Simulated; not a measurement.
# C2Cl2O4Pb, a composed functional: a self-consistent calculation at fixed positions

Program: an electronic-structure code (development build), plane waves with its own PAW datasets. The cell is a crystal's, with a point defect. It was generated, and needn't be a real material.

## Input

Lengths are in Å, energies in eV and positions fractional. Keys for the starting density, mixing and convergence are left out.

```yaml
crystal:
  lattice:
    - [3.123111, 3.163063, 0.025228]
    - [2.813018, -2.849289, 0.036953]
    - [0.760198, 0.06411, -9.404842]
  atoms:
    - { symbol: C, position: [0.633775, 0.347321, 0.50213] }
    - { symbol: C, position: [0.379098, 0.619895, 0.495235] }
    - { symbol: Cl, position: [0.266325, 0.302832, 0.880143] }
    - { symbol: Cl, position: [0.757175, 0.709582, 0.113893] }
    - { symbol: O, position: [0.780711, 0.333594, 0.612175] }
    - { symbol: O, position: [0.662073, 0.203507, 0.397751] }
    - { symbol: O, position: [0.229485, 0.67351, 0.376164] }
    - { symbol: O, position: [0.316626, 0.819564, 0.605872] }
    - { symbol: Pb, position: [0.79076, 0.7672, 0.780047] }
kpoints:
  mp_grid: { grid: [4, 5, 2], shift: [0.5, 0.5, 0.5] }
magnetization:
  spin_polarized: false
scf:
  occupations: { method: gaussian, width: 0.0388 }
  lower_state_search: "off"
hamiltonian:
  pseudopotentials: { kind: paw }
  xc: { exchange: r2scan, correlation: pbesol }
basis:
  ecutwfc: 500
```

## Result

- Free energy: -16887.6009 eV per cell, -1876.4001 eV per atom (its zero depends on the PAW datasets)
- Energy extrapolated to zero smearing: -16887.5936 eV per cell
- Valence electrons: 60
- k-points at the start of the run: 20
- Spin: not polarised

Electrons near each atom are the smooth valence density's integral over a sphere (radii in Å: C 1.06, Cl 1.28, O 0.95, Pb 1.40). The spheres may overlap, only waves up to 11 Å⁻¹ are summed, and the values aren't ionic charges.

| Atom | Electrons |
|---|---|
| C 1 | 5.96 |
| C 2 | 4.79 |
| Cl 3 | 6.14 |
| Cl 4 | 5.91 |
| O 5 | 5.99 |
| O 6 | 6.04 |
| O 7 | 5.67 |
| O 8 | 5.78 |
| Pb 9 | 11.67 |

Long-wave Fourier components of the smooth valence density, as its integral over the cell times exp(-iG·r), in electrons:

| h k l | d, Å | Re | Im |
|---|---|---|---|
| 0 0 1 | 9.412 | -13.1 | 12.4 |
| 0 0 2 | 4.706 | 0.98 | 3.89 |
| 1 0 0 | 4.438 | -4.94 | 9.27 |
| 1 0 1 | 4.104 | 2.60 | 4.00 |
| 0 1 0 | 4.000 | -6.44 | 8.70 |
| 1 0 -1 | 3.929 | 10.3 | -0.76 |
| 0 1 1 | 3.740 | -0.44 | 3.73 |
| 0 1 -1 | 3.625 | 4.95 | 1.51 |
| 1 0 2 | 3.324 | 0.18 | -6.71 |
| 1 0 -2 | 3.142 | -11.6 | -5.12 |
| 0 0 3 | 3.137 | -3.72 | -6.32 |
| 0 1 2 | 3.115 | 0.90 | -8.36 |
| 1 -1 0 | 2.994 | -3.24 | -2.40 |
| 0 1 -2 | 2.985 | -7.17 | -7.19 |

This state isn't known to be the ground state.
